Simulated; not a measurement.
# Co2O6Ca4, PBE: a self-consistent calculation at fixed positions

Program: an electronic-structure code (development build), plane waves with its own PAW datasets. The cell is strained, with displaced atoms. It was generated, and needn't be a real material.

## Input

Lengths are in Å, energies in eV and positions fractional. Keys for the starting density, mixing and convergence are left out.

```yaml
crystal:
  lattice:
    - [4.712043, 4.500835, -0.069016]
    - [2.282271, -2.172206, 0.052747]
    - [1.432737, 0.230324, -10.499914]
  atoms:
    - { symbol: Co, position: [0.377333, 0.687869, 0.501621] }
    - { symbol: Co, position: [0.849856, 0.66727, 0.494299] }
    - { symbol: O, position: [0.08296, 0.145403, 0.507217] }
    - { symbol: O, position: [0.599191, 0.215011, 0.502799] }
    - { symbol: O, position: [0.429457, 0.824635, 0.312049] }
    - { symbol: O, position: [0.904993, 0.850211, 0.321515] }
    - { symbol: Ca, position: [0.149032, 0.334403, 0.288553] }
    - { symbol: Ca, position: [0.662523, 0.293471, 0.267215] }
    - { symbol: Ca, position: [0.106977, 0.189311, 0.709093] }
    - { symbol: Ca, position: [0.595682, 0.223607, 0.71479] }
    - { symbol: O, position: [0.365417, 0.726233, 0.660813] }
    - { symbol: O, position: [0.864818, 0.674532, 0.678171] }
kpoints:
  mp_grid: { grid: [3, 6, 2], shift: [0.5, 0.5, 0.5] }
magnetization:
  spin_polarized: false
scf:
  occupations: { method: fermi_dirac }
  lower_state_search: "off"
hamiltonian:
  pseudopotentials: { kind: paw }
  xc: pbe
basis:
  ecutwfc: 420
```

## Result

- Free energy: -20929.8995 eV per cell, -1744.1583 eV per atom (its zero depends on the PAW datasets)
- Energy extrapolated to zero smearing: -20929.7387 eV per cell
- Valence electrons: 110
- k-points at the start of the run: 18
- Spin: not polarised

Electrons near each atom are the smooth valence density's integral over a sphere (radii in Å: Co 1.39, O 0.95, Ca 1.40). The spheres may overlap, only waves up to 11 Å⁻¹ are summed, and the values aren't ionic charges.

| Atom | Electrons |
|---|---|
| Co 1 | 17.26 |
| Co 2 | 16.81 |
| O 3 | 5.56 |
| O 4 | 5.58 |
| O 5 | 5.68 |
| O 6 | 5.74 |
| Ca 7 | 8.71 |
| Ca 8 | 8.81 |
| Ca 9 | 8.86 |
| Ca 10 | 8.77 |
| O 11 | 5.83 |
| O 12 | 5.69 |

Long-wave Fourier components of the smooth valence density, as its integral over the cell times exp(-iG·r), in electrons:

| h k l | d, Å | Re | Im |
|---|---|---|---|
| 0 0 1 | 10.499 | -63.1 | -0.74 |
| 1 0 0 | 6.462 | -1.92 | 2.97 |
| 1 0 1 | 5.825 | 3.03 | -1.55 |
| 0 0 2 | 5.250 | -0.91 | -2.91 |
| 1 0 -1 | 5.229 | -0.77 | -0.83 |
| 1 0 2 | 4.338 | -2.65 | 2.33 |
| 1 0 -2 | 3.854 | 0.27 | -1.56 |
| 0 0 3 | 3.500 | -1.97 | 3.68 |
| 1 0 3 | 3.245 | 4.56 | -5.67 |
| 2 0 0 | 3.231 | 2.81 | 11.9 |
| 2 0 1 | 3.198 | -1.64 | -17.2 |
| 0 1 0 | 3.142 | -6.78 | 9.58 |
| 0 1 1 | 3.062 | 7.30 | -16.7 |
| 2 0 -1 | 2.988 | -1.51 | -21.6 |

This state isn't known to be the ground state.
